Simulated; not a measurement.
# HTe2Na, PBE: a self-consistent calculation at fixed positions

Program: an electronic-structure code (development build), plane waves with its own PAW datasets. The cell is a known structure type with other elements put in, then strained and with its atoms displaced. It was generated, and needn't be a real material.

## Input

Lengths are in Å, energies in eV and positions fractional. Keys for the starting density, mixing and convergence are left out.

```yaml
crystal:
  lattice:
    - [2.191, 3.755815, 0.072383]
    - [-2.148506, 3.731282, 0.048925]
    - [0.016783, -2.403293, 5.598016]
  atoms:
    - { symbol: H, position: [0.482625, 0.551015, 0.516464] }
    - { symbol: Te, position: [0.40873, 0.433264, 0.232055] }
    - { symbol: Te, position: [0.598182, 0.532379, 0.747271] }
    - { symbol: Na, position: [0.015181, 0.987654, 0.027582] }
kpoints:
  mp_grid: { grid: [5, 5, 3], shift: [0.0, 0.5, 0.0] }
magnetization:
  spin_polarized: false
scf:
  occupations: { method: fermi_dirac }
  lower_state_search: "off"
hamiltonian:
  pseudopotentials: { kind: paw }
  xc: pbe
basis:
  ecutwfc: 420
```

## Result

- Free energy: -15458.2278 eV per cell, -3864.5570 eV per atom (its zero depends on the PAW datasets)
- Energy extrapolated to zero smearing: -15458.2042 eV per cell
- Valence electrons: 42
- k-points at the start of the run: 38
- Spin: not polarised

Electrons near each atom are the smooth valence density's integral over a sphere (radii in Å: H 0.66, Te 1.40, Na 1.40). The spheres may overlap, only waves up to 11 Å⁻¹ are summed, and the values aren't ionic charges.

| Atom | Electrons |
|---|---|
| H 1 | 1.06 |
| Te 2 | 14.31 |
| Te 3 | 14.51 |
| Na 4 | 8.60 |

Long-wave Fourier components of the smooth valence density, as its integral over the cell times exp(-iG·r), in electrons:

| h k l | d, Å | Re | Im |
|---|---|---|---|
| 0 0 1 | 5.636 | 8.36 | -1.21 |
| 1 0 0 | 3.702 | -11.8 | -0.35 |
| 0 1 0 | 3.653 | -14.1 | -1.44 |
| 1 1 -1 | 3.629 | -10.1 | 0.83 |
| 1 1 0 | 3.464 | 20.6 | 0.84 |
| 1 0 -1 | 3.412 | 18.4 | -0.25 |
| 0 1 -1 | 3.408 | 12.8 | 1.82 |
| 1 0 1 | 2.851 | -3.87 | -2.20 |
| 0 0 2 | 2.818 | -11.2 | -4.66 |
| 0 1 1 | 2.809 | 0.91 | -1.94 |
| 1 1 -2 | 2.758 | -5.34 | 2.60 |
| 1 1 1 | 2.550 | 18.5 | 0.98 |
| 0 1 -2 | 2.498 | 20.4 | 2.26 |
| 1 0 -2 | 2.486 | 19.0 | -0.74 |

This state isn't known to be the ground state.
